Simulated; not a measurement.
# Ni12, a composed functional: a self-consistent calculation at fixed positions

Program: an electronic-structure code (development build), plane waves with its own PAW datasets. The cell is a slab in vacuum. It was generated, and needn't be a real material.

## Input

Lengths are in Å, energies in eV and positions fractional. Keys for the starting density, mixing and convergence are left out.

```yaml
crystal:
  lattice:
    - [2.410828, 0.0, 0.0]
    - [1.199008, -2.101695, 0.0]
    - [0.0, 0.0, 39.037313]
  atoms:
    - { symbol: Ni, position: [0.219415, 0.161865, 0.020863] }
    - { symbol: Ni, position: [0.528847, 0.476715, 0.073649] }
    - { symbol: Ni, position: [0.702415, 0.838831, 0.124906] }
    - { symbol: Ni, position: [0.103377, 0.106425, 0.180793] }
    - { symbol: Ni, position: [0.483357, 0.554159, 0.228303] }
    - { symbol: Ni, position: [0.936521, 0.865779, 0.275864] }
    - { symbol: Ni, position: [0.029596, 0.238951, 0.321053] }
    - { symbol: Ni, position: [0.332905, 0.566149, 0.373445] }
    - { symbol: Ni, position: [0.739354, 0.914684, 0.421774] }
    - { symbol: Ni, position: [0.013139, 0.226109, 0.471826] }
    - { symbol: Ni, position: [0.269448, 0.498184, 0.529232] }
    - { symbol: Ni, position: [0.676086, 0.974777, 0.578448] }
kpoints:
  mp_grid: { grid: [8, 8, 1], shift: [0.5, 0.0, 0.0] }
magnetization:
  spin_polarized: false
scf:
  occupations: { method: gaussian, width: 0.1728 }
  lower_state_search: "off"
hamiltonian:
  pseudopotentials: { kind: paw }
  xc:
    exchange: { pbe: { weight: 1.0, kappa: 1.094, mu: 0.1271 } }
    correlation: { pbe: { weight: 1.0, beta: 0.0836 } }
basis:
  ecutwfc: 420
```

## Result

- Free energy: -69587.7198 eV per cell, -5798.9766 eV per atom (its zero depends on the PAW datasets)
- Energy extrapolated to zero smearing: -69587.4556 eV per cell
- Valence electrons: 216
- k-points at the start of the run: 32
- Spin: not polarised

Electrons near each atom are the smooth valence density's integral over a sphere (radii in Å: Ni 1.38). The spheres may overlap, only waves up to 11 Å⁻¹ are summed, and the values aren't ionic charges.

| Atom | Electrons |
|---|---|
| Ni 1 | 17.84 |
| Ni 2 | 18.13 |
| Ni 3 | 18.04 |
| Ni 4 | 18.23 |
| Ni 5 | 18.49 |
| Ni 6 | 18.68 |
| Ni 7 | 18.52 |
| Ni 8 | 18.26 |
| Ni 9 | 18.33 |
| Ni 10 | 18.07 |
| Ni 11 | 18.09 |
| Ni 12 | 17.93 |

Long-wave Fourier components of the smooth valence density, as its integral over the cell times exp(-iG·r), in electrons:

| h k l | d, Å | Re | Im |
|---|---|---|---|
| 0 0 1 | 39.037 | -33.7 | -104 |
| 0 0 2 | 19.519 | 24.0 | -18.0 |
| 0 0 3 | 13.012 | -12.3 | -7.96 |
| 0 0 4 | 9.759 | 10.2 | -27.9 |
| 0 0 5 | 7.808 | 5.66 | -2.87 |
| 0 0 6 | 6.506 | -11.6 | -17.4 |
| 0 0 7 | 5.577 | 14.3 | -5.26 |
| 0 0 8 | 4.880 | -9.95 | -3.91 |
| 0 0 9 | 4.338 | 9.49 | -9.87 |
| 0 0 10 | 3.904 | 7.24 | 0.34 |
| 0 0 11 | 3.549 | 1.18 | -19.0 |
| 0 0 12 | 3.253 | 1.91 | -6.07 |
| 0 0 13 | 3.003 | 1.75 | -3.55 |
| 0 0 14 | 2.788 | -1.88 | -14.5 |

This state isn't known to be the ground state.
